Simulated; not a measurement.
# CuCoP2O7, a composed functional: a self-consistent calculation at fixed positions

Program: an electronic-structure code (development build), plane waves with its own PAW datasets. The cell is strained, with displaced atoms. It was generated, and needn't be a real material.

## Input

Lengths are in Å, energies in eV and positions fractional. Keys for the starting density, mixing and convergence are left out.

```yaml
crystal:
  lattice:
    - [1.735752, -4.192958, 0.011469]
    - [2.659328, 2.088525, 4.147272]
    - [-2.710711, -2.141497, 4.221468]
  atoms:
    - { symbol: Cu, position: [0.735204, 0.906754, 0.531795] }
    - { symbol: Co, position: [0.728664, 0.289899, 0.910537] }
    - { symbol: P, position: [0.306528, 0.406714, 0.4285] }
    - { symbol: P, position: [0.121011, 0.822307, 0.021451] }
    - { symbol: O, position: [0.013939, 0.258789, 0.598995] }
    - { symbol: O, position: [0.472792, 0.260261, 0.244387] }
    - { symbol: O, position: [0.502601, 0.544029, 0.593951] }
    - { symbol: O, position: [0.227205, 0.519005, 0.160314] }
    - { symbol: O, position: [0.437589, 0.001276, 0.840581] }
    - { symbol: O, position: [0.943884, 0.658014, 0.884603] }
    - { symbol: O, position: [0.955083, 0.969809, 0.138338] }
kpoints:
  mp_grid: { grid: [4, 4, 4], shift: [0.5, 0.0, 0.5] }
magnetization:
  spin_polarized: false
scf:
  occupations: { method: cold, width: 0.0103 }
  lower_state_search: "off"
hamiltonian:
  pseudopotentials: { kind: paw }
  xc:
    exchange: { pbe: { weight: 1.0, kappa: 0.841, mu: 0.2687 } }
    correlation: lyp
basis:
  ecutwfc: 420
```

## Result

- Free energy: -17322.5130 eV per cell, -1574.7739 eV per atom (its zero depends on the PAW datasets)
- Energy extrapolated to zero smearing: -17322.5130 eV per cell
- Valence electrons: 88
- k-points at the start of the run: 32
- Spin: not polarised

Electrons near each atom are the smooth valence density's integral over a sphere (radii in Å: Cu 1.40, Co 1.39, P 1.39, O 0.95). The spheres may overlap, only waves up to 11 Å⁻¹ are summed, and the values aren't ionic charges.

| Atom | Electrons |
|---|---|
| Cu 1 | 18.31 |
| Co 2 | 16.55 |
| P 3 | 9.49 |
| P 4 | 9.68 |
| O 5 | 5.98 |
| O 6 | 5.87 |
| O 7 | 5.83 |
| O 8 | 5.88 |
| O 9 | 5.82 |
| O 10 | 5.96 |
| O 11 | 6.09 |

Long-wave Fourier components of the smooth valence density, as its integral over the cell times exp(-iG·r), in electrons:

| h k l | d, Å | Re | Im |
|---|---|---|---|
| 0 0 1 | 5.219 | 1.02 | 9.77 |
| 0 1 0 | 5.125 | 5.72 | -7.17 |
| 1 0 0 | 4.368 | -1.73 | 20.9 |
| 0 1 1 | 4.184 | -6.99 | -7.77 |
| 1 0 1 | 3.774 | -7.96 | -5.93 |
| 1 -1 0 | 3.736 | 0.14 | 7.74 |
| 0 1 -1 | 3.289 | -8.34 | -11.3 |
| 1 -1 1 | 3.056 | -21.7 | -36.0 |
| 1 0 -1 | 3.042 | 18.7 | -3.54 |
| 1 1 0 | 3.025 | 3.54 | 18.2 |
| 1 1 1 | 3.022 | 27.7 | -5.07 |
| 1 -1 -1 | 3.020 | -23.2 | -14.8 |
| 0 0 2 | 2.610 | 14.4 | -2.14 |
| 0 1 2 | 2.585 | 15.4 | 3.07 |

This state isn't known to be the ground state.
